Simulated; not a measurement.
# Fe2Al4O8, r2SCAN: a self-consistent calculation at fixed positions

Program: an electronic-structure code (development build), plane waves with its own PAW datasets. The cell matches entry 9000939 of the Crystallography Open Database, at 1.010 times its volume per atom.

## Input

Lengths are in Å, energies in eV and positions fractional. Keys for the starting density, mixing and convergence are left out.

```yaml
crystal:
  lattice:
    - [0.0, 4.09207, 4.09207]
    - [4.09207, 0.0, 4.09207]
    - [4.09207, 4.09207, 0.0]
  atoms:
    - { symbol: Fe, position: [0.125, 0.125, 0.125] }
    - { symbol: Fe, position: [0.875, 0.875, 0.875] }
    - { symbol: Al, position: [0.5, 0.5, 0.5] }
    - { symbol: Al, position: [0.0, 0.5, 0.5] }
    - { symbol: Al, position: [0.5, 0.5, 0.0] }
    - { symbol: Al, position: [0.5, 0.0, 0.5] }
    - { symbol: O, position: [0.2633, 0.2633, 0.2633] }
    - { symbol: O, position: [0.2899, 0.7367, 0.7367] }
    - { symbol: O, position: [0.2633, 0.2633, 0.7101] }
    - { symbol: O, position: [0.7367, 0.2899, 0.7367] }
    - { symbol: O, position: [0.7101, 0.2633, 0.2633] }
    - { symbol: O, position: [0.7367, 0.7367, 0.7367] }
    - { symbol: O, position: [0.2633, 0.7101, 0.2633] }
    - { symbol: O, position: [0.7367, 0.7367, 0.2899] }
kpoints:
  mp_grid: { grid: [4, 4, 4], shift: [0.0, 0.0, 0.0] }
magnetization:
  spin_polarized: false
scf:
  occupations: { method: fermi_dirac, width: 0.0118 }
  lower_state_search: "off"
hamiltonian:
  pseudopotentials: { kind: paw }
  xc: r2scan
basis:
  ecutwfc: 500
```

## Result

- Free energy: -15693.2207 eV per cell, -1120.9443 eV per atom (its zero depends on the PAW datasets)
- Energy extrapolated to zero smearing: -15693.2156 eV per cell
- Valence electrons: 92
- k-points at the start of the run: 8
- Spin: not polarised

Electrons near each atom are the smooth valence density's integral over a sphere (radii in Å: Fe 1.40, Al 1.40, O 0.95). The spheres may overlap, only waves up to 11 Å⁻¹ are summed, and the values aren't ionic charges.

| Atom | Electrons |
|---|---|
| Fe 1 | 15.94 |
| Fe 2 | 15.94 |
| Al 3 | 3.52 |
| Al 4 | 3.52 |
| Al 5 | 3.52 |
| Al 6 | 3.52 |
| O 7 | 5.86 |
| O 8 | 5.86 |
| O 9 | 5.86 |
| O 10 | 5.86 |
| O 11 | 5.86 |
| O 12 | 5.86 |
| O 13 | 5.86 |
| O 14 | 5.86 |

Long-wave Fourier components of the smooth valence density, as its integral over the cell times exp(-iG·r), in electrons:

| h k l | d, Å | Re | Im |
|---|---|---|---|
| 0 0 1 | 4.725 | 11.0 | 0.00 |
| 0 1 0 | 4.725 | 11.0 | 0.00 |
| 1 0 0 | 4.725 | 11.0 | 0.00 |
| 1 1 1 | 4.725 | -11.0 | 0.00 |
| 1 2 1 | 2.893 | -23.3 | 0.00 |
| 2 1 1 | 2.893 | -23.3 | 0.00 |
| 0 1 -1 | 2.893 | 23.3 | 0.00 |
| 1 0 -1 | 2.893 | 23.3 | 0.00 |
| 1 1 2 | 2.893 | -23.3 | 0.00 |
| 1 -1 0 | 2.893 | 23.3 | 0.00 |
| 0 1 2 | 2.468 | -13.1 | 0.00 |
| 0 2 1 | 2.468 | -13.1 | 0.00 |
| 1 0 2 | 2.468 | -13.1 | 0.00 |
| 1 1 -1 | 2.468 | 13.1 | 0.00 |

This state isn't known to be the ground state.
